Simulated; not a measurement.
# Si2Mo10B4, a composed functional: a self-consistent calculation at fixed positions

Program: an electronic-structure code (development build), plane waves with its own PAW datasets. The cell is strained, with displaced atoms. It was generated, and needn't be a real material.

## Input

Lengths are in Å, energies in eV and positions fractional. Keys for the starting density, mixing and convergence are left out.

```yaml
crystal:
  lattice:
    - [-0.011122, 6.033703, -0.096516]
    - [5.783243, -0.011122, -0.150631]
    - [3.024242, 3.099829, -5.904333]
  atoms:
    - { symbol: Si, position: [0.249566, 0.243333, 0.502065] }
    - { symbol: Si, position: [0.750714, 0.75511, 0.500781] }
    - { symbol: Mo, position: [0.808896, 0.294613, 0.719164] }
    - { symbol: Mo, position: [0.297123, 0.479852, 0.714442] }
    - { symbol: Mo, position: [0.480048, 0.975298, 0.711755] }
    - { symbol: Mo, position: [0.974318, 0.792067, 0.718799] }
    - { symbol: Mo, position: [0.697169, 0.516446, 0.286945] }
    - { symbol: Mo, position: [0.194031, 0.706241, 0.282497] }
    - { symbol: Mo, position: [0.017416, 0.192902, 0.286202] }
    - { symbol: Mo, position: [0.514495, 0.011676, 0.293527] }
    - { symbol: Mo, position: [0.001831, 0.995386, 0.004008] }
    - { symbol: Mo, position: [0.492039, 0.499256, 0.004068] }
    - { symbol: B, position: [0.875186, 0.366512, 3.5e-05] }
    - { symbol: B, position: [0.373027, 0.126741, 0.002145] }
    - { symbol: B, position: [0.120756, 0.626847, 0.995566] }
    - { symbol: B, position: [0.616809, 0.86946, 0.010027] }
kpoints:
  mp_grid: { grid: [4, 4, 3], shift: [0.0, 0.5, 0.5] }
magnetization:
  spin_polarized: false
scf:
  occupations: { method: fermi_dirac }
  lower_state_search: "off"
hamiltonian:
  pseudopotentials: { kind: paw }
  xc: { exchange: { rpbe: 0.41, rpw86: 0.59 }, correlation: lyp }
basis:
  ecutwfc: 420
```

## Result

- Free energy: -51729.6817 eV per cell, -3233.1051 eV per atom (its zero depends on the PAW datasets)
- Energy extrapolated to zero smearing: -51729.5065 eV per cell
- Valence electrons: 160
- k-points at the start of the run: 24
- Spin: not polarised

Electrons near each atom are the smooth valence density's integral over a sphere (radii in Å: Si 1.40, Mo 1.40, B 1.15). The spheres may overlap, only waves up to 11 Å⁻¹ are summed, and the values aren't ionic charges.

| Atom | Electrons |
|---|---|
| Si 1 | 4.19 |
| Si 2 | 4.25 |
| Mo 3 | 12.89 |
| Mo 4 | 12.91 |
| Mo 5 | 12.90 |
| Mo 6 | 12.94 |
| Mo 7 | 12.89 |
| Mo 8 | 12.96 |
| Mo 9 | 12.95 |
| Mo 10 | 12.91 |
| Mo 11 | 13.13 |
| Mo 12 | 13.08 |
| B 13 | 3.14 |
| B 14 | 3.13 |
| B 15 | 3.15 |
| B 16 | 3.12 |

Long-wave Fourier components of the smooth valence density, as its integral over the cell times exp(-iG·r), in electrons:

| h k l | d, Å | Re | Im |
|---|---|---|---|
| 0 0 1 | 5.773 | 6.59 | -0.44 |
| 1 0 1 | 5.416 | 0.70 | -0.03 |
| 1 0 0 | 5.278 | 0.96 | -0.77 |
| 0 1 1 | 5.274 | -0.66 | -0.96 |
| 0 1 0 | 5.067 | 0.94 | 1.25 |
| 1 -1 0 | 4.183 | -2.85 | 0.55 |
| 1 1 1 | 4.162 | -2.08 | -1.27 |
| 1 1 2 | 3.473 | 15.9 | 0.91 |
| 1 -1 -1 | 3.410 | 17.3 | 0.76 |
| 1 -1 1 | 3.364 | 14.1 | -1.12 |
| 1 0 2 | 3.292 | -2.27 | -0.49 |
| 1 1 0 | 3.287 | 14.4 | -0.35 |
| 0 1 2 | 3.280 | 0.58 | -0.07 |
| 1 0 -1 | 3.199 | 0.95 | -1.04 |

This state isn't known to be the ground state.
